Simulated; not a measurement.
# YbO6RuBa2, r2SCAN: a self-consistent calculation at fixed positions

Program: an electronic-structure code (development build), plane waves with its own PAW datasets. The cell is a known structure type with other elements put in, then strained and with its atoms displaced. It was generated, and needn't be a real material.

## Input

Lengths are in Å, energies in eV and positions fractional. Keys for the starting density, mixing and convergence are left out.

```yaml
crystal:
  lattice:
    - [-0.041265, 4.136307, 4.092981]
    - [4.117507, -0.036045, 4.087761]
    - [4.091474, 4.105054, -0.010012]
  atoms:
    - { symbol: Yb, position: [0.98342, 0.007618, 0.005926] }
    - { symbol: O, position: [0.725463, 0.251655, 0.290043] }
    - { symbol: O, position: [0.266892, 0.730184, 0.264543] }
    - { symbol: O, position: [0.258655, 0.752516, 0.749783] }
    - { symbol: O, position: [0.744795, 0.263005, 0.731467] }
    - { symbol: O, position: [0.271473, 0.272039, 0.723682] }
    - { symbol: O, position: [0.726355, 0.730561, 0.274202] }
    - { symbol: Ru, position: [0.498047, 0.495464, 0.497864] }
    - { symbol: Ba, position: [0.251035, 0.252114, 0.245532] }
    - { symbol: Ba, position: [0.747496, 0.751024, 0.740253] }
kpoints:
  mp_grid: { grid: [4, 4, 4], shift: [0.5, 0.5, 0.0] }
magnetization:
  spin_polarized: false
scf:
  occupations: { method: fermi_dirac }
  lower_state_search: standard
hamiltonian:
  pseudopotentials: { kind: paw }
  xc: r2scan
basis:
  ecutwfc: 500
```

## Result

- Free energy: -35046.6165 eV per cell, -3504.6617 eV per atom (its zero depends on the PAW datasets)
- Energy extrapolated to zero smearing: -35046.4543 eV per cell
- Valence electrons: 96
- k-points at the start of the run: 32
- Spin: not polarised

Electrons near each atom are the smooth valence density's integral over a sphere (radii in Å: Yb 1.40, O 0.95, Ru 1.40, Ba 1.40). The spheres may overlap, only waves up to 11 Å⁻¹ are summed, and the values aren't ionic charges.

| Atom | Electrons |
|---|---|
| Yb 1 | 22.43 |
| O 2 | 5.77 |
| O 3 | 5.72 |
| O 4 | 5.70 |
| O 5 | 5.73 |
| O 6 | 5.76 |
| O 7 | 5.75 |
| Ru 8 | 16.17 |
| Ba 9 | 7.37 |
| Ba 10 | 7.38 |

Long-wave Fourier components of the smooth valence density, as the integral over the cell of the density times exp(-iG·r), in electrons:

| h k l | d, Å | Re | Im |
|---|---|---|---|
| 1 0 0 | 4.787 | 3.82 | 1.87 |
| 0 1 0 | 4.778 | 4.93 | -1.27 |
| 0 0 1 | 4.739 | 3.06 | -0.72 |
| 1 1 1 | 4.723 | 5.70 | -0.18 |
| 1 0 1 | 4.138 | 30.6 | 0.65 |
| 0 1 1 | 4.125 | 30.6 | 0.27 |
| 1 1 0 | 4.095 | 30.8 | 1.84 |
| 1 -1 0 | 2.946 | 23.0 | 2.50 |
| 0 1 -1 | 2.913 | 23.2 | 0.65 |
| 1 0 -1 | 2.912 | 23.4 | 0.05 |
| 2 1 1 | 2.909 | 23.0 | 2.78 |
| 1 2 1 | 2.901 | 23.0 | 1.56 |
| 1 1 2 | 2.898 | 23.0 | 2.74 |
| 2 0 1 | 2.503 | 6.91 | 2.06 |

This state isn't known to be the ground state.
